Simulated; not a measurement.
# Pt2Ba2, r2SCAN: a self-consistent calculation at fixed positions

Program: an electronic-structure code (development build), plane waves with its own PAW datasets. The cell is strained, with displaced atoms. It was generated, and needn't be a real material.

## Input

Lengths are in Å, energies in eV and positions fractional. Keys for the starting density, mixing and convergence are left out.

```yaml
crystal:
  lattice:
    - [2.550081, 4.314668, -0.043546]
    - [-2.608987, 4.348677, -0.021462]
    - [-0.02367, -0.040227, 5.252841]
  atoms:
    - { symbol: Pt, position: [0.013605, 0.978036, 0.004295] }
    - { symbol: Pt, position: [0.999274, 0.99544, 0.488726] }
    - { symbol: Ba, position: [0.33789, 0.329615, 0.259927] }
    - { symbol: Ba, position: [0.671685, 0.668578, 0.749294] }
kpoints:
  mp_grid: { grid: [4, 4, 4], shift: [0.5, 0.5, 0.5] }
magnetization:
  spin_polarized: false
scf:
  occupations: { method: fermi_dirac }
  lower_state_search: "off"
hamiltonian:
  pseudopotentials: { kind: paw }
  xc: r2scan
basis:
  ecutwfc: 500
```

## Result

- Free energy: -37005.9929 eV per cell, -9251.4982 eV per atom (its zero depends on the PAW datasets)
- Energy extrapolated to zero smearing: -37005.9722 eV per cell
- Valence electrons: 56
- k-points at the start of the run: 32
- Spin: not polarised

Electrons near each atom are the smooth valence density's integral over a sphere (radii in Å: Pt 1.40, Ba 1.40). The spheres may overlap, only waves up to 11 Å⁻¹ are summed, and the values aren't ionic charges.

| Atom | Electrons |
|---|---|
| Pt 1 | 17.10 |
| Pt 2 | 17.11 |
| Ba 3 | 7.43 |
| Ba 4 | 7.42 |

Long-wave Fourier components of the smooth valence density, as the integral over the cell of the density times exp(-iG·r), in electrons:

| h k l | d, Å | Re | Im |
|---|---|---|---|
| 0 0 1 | 5.252 | -0.41 | -1.46 |
| 0 1 0 | 4.459 | 22.9 | 2.35 |
| 1 0 0 | 4.406 | 22.7 | -0.98 |
| 1 1 0 | 4.331 | 22.4 | 1.37 |
| 1 0 -1 | 3.401 | 7.46 | 0.07 |
| 0 1 -1 | 3.399 | 7.34 | 2.79 |
| 0 1 1 | 3.399 | -7.24 | 0.32 |
| 1 1 -1 | 3.367 | -7.00 | 1.37 |
| 1 0 1 | 3.350 | -7.04 | -1.85 |
| 1 1 1 | 3.317 | 7.14 | -1.30 |
| 0 0 2 | 2.626 | 13.7 | 1.13 |
| 1 -1 0 | 2.579 | 23.0 | -2.44 |
| 1 2 0 | 2.534 | 22.5 | 2.18 |
| 2 1 0 | 2.505 | 22.2 | -0.20 |

This state isn't known to be the ground state.
